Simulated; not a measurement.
# Ge2CaHg2, r2SCAN: a self-consistent calculation at fixed positions

Program: an electronic-structure code (development build), plane waves with its own PAW datasets. The cell is a known structure type with other elements put in, at an estimated volume. It was generated, and needn't be a real material.

## Input

Lengths are in Å, energies in eV and positions fractional. Keys for the starting density, mixing and convergence are left out.

```yaml
crystal:
  lattice:
    - [0.0, 4.515922, 0.0]
    - [4.515922, 0.0, 0.0]
    - [2.257961, 2.257961, -5.819211]
  atoms:
    - { symbol: Ge, position: [0.386, 0.386, 0.228] }
    - { symbol: Ge, position: [0.614, 0.614, 0.772] }
    - { symbol: Ca, position: [0.0, 0.0, 0.0] }
    - { symbol: Hg, position: [0.75, 0.25, 0.5] }
    - { symbol: Hg, position: [0.25, 0.75, 0.5] }
kpoints:
  mp_grid: { grid: [4, 4, 3], shift: [0.5, 0.5, 0.0] }
magnetization:
  spin_polarized: false
scf:
  occupations: { method: gaussian, width: 0.0164 }
  lower_state_search: "off"
hamiltonian:
  pseudopotentials: { kind: paw }
  xc: r2scan
basis:
  ecutwfc: 500
```

## Result

- Free energy: -38083.8221 eV per cell, -7616.7644 eV per atom (its zero depends on the PAW datasets)
- Energy extrapolated to zero smearing: -38083.8219 eV per cell
- Valence electrons: 78
- k-points at the start of the run: 16
- Spin: not polarised

Electrons near each atom are the smooth valence density's integral over a sphere (radii in Å: Ge 1.40, Ca 1.40, Hg 1.40). The spheres may overlap, only waves up to 11 Å⁻¹ are summed, and the values aren't ionic charges.

| Atom | Electrons |
|---|---|
| Ge 1 | 12.93 |
| Ge 2 | 12.93 |
| Ca 3 | 8.25 |
| Hg 4 | 18.69 |
| Hg 5 | 18.69 |

Long-wave Fourier components of the smooth valence density, as its integral over the cell times exp(-iG·r), in electrons:

| h k l | d, Å | Re | Im |
|---|---|---|---|
| 0 0 1 | 5.819 | -23.3 | 0.00 |
| 0 1 0 | 4.210 | -10.2 | 0.00 |
| 0 1 1 | 4.210 | -10.2 | 0.00 |
| 1 0 0 | 4.210 | -10.2 | 0.00 |
| 1 0 1 | 4.210 | -10.2 | 0.00 |
| 1 1 1 | 3.193 | -0.60 | 0.00 |
| 1 -1 0 | 3.193 | -0.55 | 0.00 |
| 0 1 2 | 2.943 | 15.9 | 0.00 |
| 0 1 -1 | 2.943 | 15.9 | 0.00 |
| 1 0 2 | 2.943 | 15.9 | 0.00 |
| 1 0 -1 | 2.943 | 15.9 | 0.00 |
| 0 0 2 | 2.910 | 11.3 | 0.00 |
| 1 1 0 | 2.800 | 31.3 | 0.00 |
| 1 1 2 | 2.800 | 31.3 | 0.00 |

This state isn't known to be the ground state.
